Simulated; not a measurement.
# HgS4Cr, PBE +U with spin-orbit coupling: a self-consistent calculation at fixed positions

Program: an electronic-structure code (development build), plane waves with its own PAW datasets. The cell is a known structure type with other elements put in, at an estimated volume. It was generated, and needn't be a real material.

## Input

Lengths are in Å, energies in eV and positions fractional. Keys for the starting density, mixing and convergence are left out.

```yaml
crystal:
  lattice:
    - [0.0, 0.0, 4.257249]
    - [5.643558, -5.643558, 2.128624]
    - [5.643558, 5.643558, -2.128624]
  atoms:
    - { symbol: Hg, position: [0.0, 0.0, 0.0] }
    - { symbol: S, position: [0.424, 0.014, 0.282] }
    - { symbol: S, position: [0.562, 0.282, 0.986] }
    - { symbol: S, position: [0.156, 0.986, 0.718] }
    - { symbol: S, position: [0.858, 0.718, 0.014] }
    - { symbol: Cr, position: [0.75, 0.5, 0.5], spin: 3, spin_axis: [0.68322, 0.68322, -0.2577] }
kpoints:
  mp_grid: { grid: [5, 3, 3], shift: [0.5, 0.5, 0.5] }
magnetization:
  noncollinear: true
  spin_orbit: true
scf:
  occupations: { method: fermi_dirac }
hamiltonian:
  pseudopotentials: { kind: paw_fr }
  xc: pbe
  hubbard:
    projectors: all-electron-ortho-atomic
    sites: [{ species: Cr, l: d, u_eff: 1.78 }]
basis:
  ecutwfc: 420
```

## Result

- Free energy: -20830.0886 eV per cell, -3471.6814 eV per atom (its zero depends on the PAW datasets)
- Energy extrapolated to zero smearing: -20829.9988 eV per cell
- Valence electrons: 58
- k-points at the start of the run: 45
- Spin: spinor wavefunctions
- Total spin moment of the cell: about (0.0, 0.0, 0.0) μB

Electrons near each atom are the smooth valence density's integral over a sphere (radii in Å: Hg 1.40, S 1.32, Cr 1.40). The spheres may overlap, only waves up to 11 Å⁻¹ are summed, and the values aren't ionic charges. The spin moments are the program's own, under a smooth weight round each atom that overlaps its neighbours', so an atom can show some of a neighbour's spin and they needn't add up to the total.

| Atom | Electrons | Spin moment (x, y, z), μB |
|---|---|---|
| Hg 1 | 18.54 | -0.09, -0.10, 0.00 |
| S 2 | 4.88 | -0.60, -0.60, -0.01 |
| S 3 | 4.88 | -0.60, -0.60, 0.01 |
| S 4 | 4.88 | -0.60, -0.60, 0.02 |
| S 5 | 4.88 | -0.60, -0.60, 0.01 |
| Cr 6 | 12.63 | 2.86, 2.89, -0.05 |

Eigenvalues of the Hubbard occupation matrices (spin and orbital together):

- Cr 6 3d: 0.00 0.00 0.00 0.00 0.00 0.97 0.99 0.99 0.99 0.99

Long-wave Fourier components of the smooth valence density, as its integral over the cell times exp(-iG·r), in electrons:

| h k l | d, Å | Re | Im |
|---|---|---|---|
| 0 0 1 | 7.981 | 14.2 | 0.00 |
| 0 1 0 | 7.981 | 14.2 | 0.00 |
| 0 1 1 | 5.644 | 25.3 | 0.00 |
| 0 1 -1 | 5.644 | 25.3 | 0.00 |
| 0 0 2 | 3.991 | 26.2 | 0.00 |
| 0 2 0 | 3.991 | 26.2 | 0.00 |
| 1 0 0 | 3.983 | 12.7 | 10.4 |
| 1 0 -1 | 3.983 | 12.7 | -10.4 |
| 1 1 0 | 3.983 | 12.7 | -10.4 |
| 1 1 -1 | 3.983 | 12.7 | 10.4 |
| 0 1 2 | 3.569 | -2.22 | 0.00 |
| 0 1 -2 | 3.569 | -4.87 | 0.00 |
| 0 2 1 | 3.569 | -4.87 | 0.00 |
| 0 2 -1 | 3.569 | -2.22 | 0.00 |

This state isn't known to be the ground state.
